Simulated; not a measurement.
# Si2Cl2, PBE: a self-consistent calculation at fixed positions

Program: an electronic-structure code (development build), plane waves with its own PAW datasets. The cell is a known structure type with other elements put in, at an estimated volume. It was generated, and needn't be a real material.

## Input

Lengths are in Å, energies in eV and positions fractional. Keys for the starting density, mixing and convergence are left out.

```yaml
crystal:
  lattice:
    - [3.823763, 0.0, 0.0]
    - [1.911881, -5.390988, 0.0]
    - [0.0, 0.0, -4.382056]
  atoms:
    - { symbol: Si, position: [0.392, 0.216, 0.75] }
    - { symbol: Si, position: [0.608, 0.784, 0.25] }
    - { symbol: Cl, position: [0.1333, 0.7334, 0.75] }
    - { symbol: Cl, position: [0.8667, 0.2666, 0.25] }
kpoints:
  mp_grid: { grid: [5, 4, 4], shift: [0.5, 0.5, 0.0] }
magnetization:
  spin_polarized: false
scf:
  occupations: { method: fermi_dirac }
  lower_state_search: "off"
hamiltonian:
  pseudopotentials: { kind: paw }
  xc: pbe
basis:
  ecutwfc: 420
```

## Result

- Free energy: -3428.6574 eV per cell, -857.1643 eV per atom (its zero depends on the PAW datasets)
- Energy extrapolated to zero smearing: -3428.6100 eV per cell
- Valence electrons: 22
- k-points at the start of the run: 30
- Spin: not polarised

Electrons near each atom are the smooth valence density's integral over a sphere (radii in Å: Si 1.40, Cl 1.28). The spheres may overlap, only waves up to 11 Å⁻¹ are summed, and the values aren't ionic charges.

| Atom | Electrons |
|---|---|
| Si 1 | 2.60 |
| Si 2 | 2.60 |
| Cl 3 | 6.11 |
| Cl 4 | 6.11 |

Long-wave Fourier components of the smooth valence density, as its integral over the cell times exp(-iG·r), in electrons:

| h k l | d, Å | Re | Im |
|---|---|---|---|
| 0 1 0 | 5.391 | -0.04 | 0.00 |
| 1 0 0 | 3.604 | 3.39 | 0.00 |
| 1 1 0 | 3.604 | 3.39 | 0.00 |
| 0 1 1 | 3.400 | -5.58 | 0.00 |
| 0 1 -1 | 3.400 | 5.58 | 0.00 |
| 1 0 1 | 2.783 | 5.53 | 0.00 |
| 1 0 -1 | 2.783 | -5.53 | 0.00 |
| 1 1 1 | 2.783 | -5.53 | 0.00 |
| 1 1 -1 | 2.783 | 5.53 | 0.00 |
| 0 2 0 | 2.696 | -6.80 | 0.00 |
| 1 2 0 | 2.619 | -4.04 | 0.00 |
| 1 -1 0 | 2.619 | -4.04 | 0.00 |
| 0 2 1 | 2.296 | 1.10 | 0.00 |
| 0 2 -1 | 2.296 | -1.10 | 0.00 |

This state isn't known to be the ground state.
